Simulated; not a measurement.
# Sr2Pb2Br2, PBE: a self-consistent calculation at fixed positions

Program: an electronic-structure code (development build), plane waves with its own PAW datasets. The cell is a known structure type with other elements put in, at an estimated volume. It was generated, and needn't be a real material.

## Input

Lengths are in Å, energies in eV and positions fractional. Keys for the starting density, mixing and convergence are left out.

```yaml
crystal:
  lattice:
    - [4.735501, 0.0, 0.0]
    - [0.0, 4.735501, 0.0]
    - [0.0, 0.0, 8.11514]
  atoms:
    - { symbol: Sr, position: [0.0, 0.5, 0.155] }
    - { symbol: Sr, position: [0.5, 0.0, 0.845] }
    - { symbol: Pb, position: [0.0, 0.0, 0.0] }
    - { symbol: Pb, position: [0.5, 0.5, 0.0] }
    - { symbol: Br, position: [0.0, 0.5, 0.68] }
    - { symbol: Br, position: [0.5, 0.0, 0.32] }
kpoints:
  mp_grid: { grid: [4, 4, 3], shift: [0.5, 0.5, 0.5] }
magnetization:
  spin_polarized: false
scf:
  occupations: { method: fermi_dirac }
  lower_state_search: "off"
hamiltonian:
  pseudopotentials: { kind: paw }
  xc: pbe
basis:
  ecutwfc: 420
```

## Result

- Free energy: -36463.8311 eV per cell, -6077.3052 eV per atom (its zero depends on the PAW datasets)
- Energy extrapolated to zero smearing: -36463.7517 eV per cell
- Valence electrons: 62
- k-points at the start of the run: 6
- Spin: not polarised

Electrons near each atom are the smooth valence density's integral over a sphere (radii in Å: Sr 1.40, Pb 1.40, Br 1.40). The spheres may overlap, only waves up to 11 Å⁻¹ are summed, and the values aren't ionic charges.

| Atom | Electrons |
|---|---|
| Sr 1 | 8.50 |
| Sr 2 | 8.50 |
| Pb 3 | 12.46 |
| Pb 4 | 12.46 |
| Br 5 | 6.00 |
| Br 6 | 6.00 |

Long-wave Fourier components of the smooth valence density, as its integral over the cell times exp(-iG·r), in electrons:

| h k l | d, Å | Re | Im |
|---|---|---|---|
| 0 0 1 | 8.115 | 29.9 | 0.00 |
| 0 1 1 | 4.090 | 0.00 | 2.30 |
| 0 1 -1 | 4.090 | 0.00 | -2.30 |
| 1 0 1 | 4.090 | 0.00 | -2.30 |
| 1 0 -1 | 4.090 | 0.00 | 2.30 |
| 0 0 2 | 4.058 | 9.66 | 0.00 |
| 1 1 0 | 3.349 | -0.71 | 0.00 |
| 1 -1 0 | 3.349 | -0.71 | 0.00 |
| 1 1 1 | 3.095 | 12.5 | 0.00 |
| 1 1 -1 | 3.095 | 12.5 | 0.00 |
| 1 -1 1 | 3.095 | 12.5 | 0.00 |
| 1 -1 -1 | 3.095 | 12.5 | 0.00 |
| 0 1 2 | 3.081 | 0.00 | 13.7 |
| 0 1 -2 | 3.081 | 0.00 | -13.7 |

This state isn't known to be the ground state.
